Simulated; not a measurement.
# Bi4P4, PBE: a self-consistent calculation at fixed positions

Program: an electronic-structure code (development build), plane waves with its own PAW datasets. The cell is a known structure type with other elements put in, then strained and with its atoms displaced. It was generated, and needn't be a real material.

## Input

Lengths are in Å, energies in eV and positions fractional. Keys for the starting density, mixing and convergence are left out.

```yaml
crystal:
  lattice:
    - [-3.358212, 3.360493, 4.21521]
    - [3.374196, -3.401031, 4.261729]
    - [3.377987, 3.420807, -4.248574]
  atoms:
    - { symbol: Bi, position: [0.185425, 0.180661, 0.990527] }
    - { symbol: Bi, position: [0.808605, 0.812669, 0.999573] }
    - { symbol: Bi, position: [0.748804, 0.240395, 0.490617] }
    - { symbol: Bi, position: [0.248014, 0.749405, 0.49665] }
    - { symbol: P, position: [0.308392, 0.294996, 0.603994] }
    - { symbol: P, position: [0.286987, 0.697381, 0.990307] }
    - { symbol: P, position: [0.697573, 0.703168, 0.400551] }
    - { symbol: P, position: [0.706691, 0.299393, 0.003142] }
kpoints:
  mp_grid: { grid: [4, 4, 4], shift: [0.5, 0.0, 0.5] }
magnetization:
  spin_polarized: false
scf:
  occupations: { method: fermi_dirac, width: 0.0154 }
  lower_state_search: "off"
hamiltonian:
  pseudopotentials: { kind: paw }
  xc: pbe
basis:
  ecutwfc: 420
```

## Result

- Free energy: -52605.0440 eV per cell, -6575.6305 eV per atom (its zero depends on the PAW datasets)
- Energy extrapolated to zero smearing: -52605.0420 eV per cell
- Valence electrons: 80
- k-points at the start of the run: 32
- Spin: not polarised

Electrons near each atom are the smooth valence density's integral over a sphere (radii in Å: Bi 1.40, P 1.39). The spheres may overlap, only waves up to 11 Å⁻¹ are summed, and the values aren't ionic charges.

| Atom | Electrons |
|---|---|
| Bi 1 | 12.70 |
| Bi 2 | 12.70 |
| Bi 3 | 12.67 |
| Bi 4 | 12.67 |
| P 5 | 4.12 |
| P 6 | 4.12 |
| P 7 | 4.11 |
| P 8 | 4.13 |

Long-wave Fourier components of the smooth valence density, as its integral over the cell times exp(-iG·r), in electrons:

| h k l | d, Å | Re | Im |
|---|---|---|---|
| 0 1 -1 | 5.320 | 4.25 | -0.12 |
| 0 1 0 | 5.291 | 5.91 | 0.19 |
| 1 0 -1 | 5.271 | 3.67 | -0.09 |
| 1 0 0 | 5.270 | 4.75 | 0.18 |
| 0 0 1 | 4.799 | 1.33 | 0.01 |
| 1 -1 0 | 4.771 | 1.07 | 0.23 |
| 1 1 -1 | 4.238 | -24.1 | -0.11 |
| 1 -1 1 | 3.390 | 28.2 | 0.85 |
| 1 -1 -1 | 3.376 | 27.9 | -1.60 |
| 0 2 -1 | 3.184 | 5.73 | 0.38 |
| 1 1 -2 | 3.183 | 5.19 | -0.45 |
| 1 1 0 | 3.170 | 5.79 | 0.40 |
| 2 0 -1 | 3.154 | 4.93 | -0.56 |
| 0 1 -2 | 2.865 | 6.90 | -0.10 |

This state isn't known to be the ground state.
